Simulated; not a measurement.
# K2CuO3, a composed functional: a self-consistent calculation at fixed positions

Program: an electronic-structure code (development build), plane waves with its own PAW datasets. The cell is a known structure type with other elements put in, at an estimated volume. It was generated, and needn't be a real material.

## Input

Lengths are in Å, energies in eV and positions fractional. Keys for the starting density, mixing and convergence are left out.

```yaml
crystal:
  lattice:
    - [0.0, 0.0, 3.61837234]
    - [0.0, -4.06171398, 0.0]
    - [6.58678763, 2.03085649, -1.80918667]
  atoms:
    - { symbol: K, position: [0.3524, 0.8524, 0.7048] }
    - { symbol: K, position: [0.6476, 0.1476, 0.2952] }
    - { symbol: Cu, position: [0.0, 0.5, 0.0], spin: 1.0 }
    - { symbol: O, position: [0.154, 0.654, 0.308] }
    - { symbol: O, position: [0.846, 0.346, 0.692] }
    - { symbol: O, position: [0.0, 0.0, 0.0] }
kpoints:
  mp_grid: { grid: [3, 3, 2], shift: [0, 0, 0] }
magnetization:
  spin_polarized: true
scf:
  occupations: { method: fermi_dirac, width: 0.1433 }
hamiltonian:
  pseudopotentials: { kind: paw }
  xc: { exchange: pbesol, correlation: pbesol, exx: { coeff: 0.078 } }
basis:
  ecutwfc: 420
```

## Result

The hybrid ran on the mesh above. Its free energy and density were then corrected to a 5×5×3 mesh, by adding the change that a PBEsol run showed between the two meshes.

- Free energy: -11308.4731 eV per cell, -1884.7455 eV per atom (its zero depends on the PAW datasets)
- Valence electrons: 55
- k-points at the start of the run: 10
- Spin: collinear
- Total spin moment of the cell: about 1.8 μB

Electrons near each atom are the smooth valence density's integral over a sphere (radii in Å: K 1.40, Cu 1.40, O 0.95). The spheres may overlap, only waves up to 11 Å⁻¹ are summed, and the values aren't ionic charges. The spin moments are the program's own, from other spheres that don't overlap.

| Atom | Electrons | Spin moment, μB |
|---|---|---|
| K 1 | 7.93 | 0.01 |
| K 2 | 7.93 | 0.01 |
| Cu 3 | 18.62 | 0.01 |
| O 4 | 5.40 | 0.59 |
| O 5 | 5.40 | 0.59 |
| O 6 | 5.49 | 0.29 |

Long-wave Fourier components of the smooth valence density, as its integral over the cell times exp(-iG·r), in electrons:

| h k l | d, Å | Re | Im |
|---|---|---|---|
| 0 0 1 | 6.587 | 15.0 | 0.00 |
| 0 1 0 | 3.881 | -9.09 | 0.00 |
| 0 1 -1 | 3.881 | -9.09 | 0.00 |
| 1 0 0 | 3.489 | 18.7 | 0.00 |
| 1 0 -1 | 3.489 | 18.7 | 0.00 |
| 0 0 2 | 3.293 | 3.36 | 0.00 |
| 0 1 1 | 2.982 | -10.7 | 0.00 |
| 0 1 -2 | 2.982 | -10.7 | 0.00 |
| 1 0 -2 | 2.792 | 19.0 | 0.00 |
| 1 0 1 | 2.792 | 19.0 | 0.00 |
| 1 1 -1 | 2.702 | -26.9 | 0.00 |
| 1 -1 0 | 2.702 | -26.9 | 0.00 |
| 1 1 0 | 2.500 | -4.29 | 0.00 |
| 1 1 -2 | 2.500 | -4.29 | 0.00 |

This state isn't known to be the ground state.
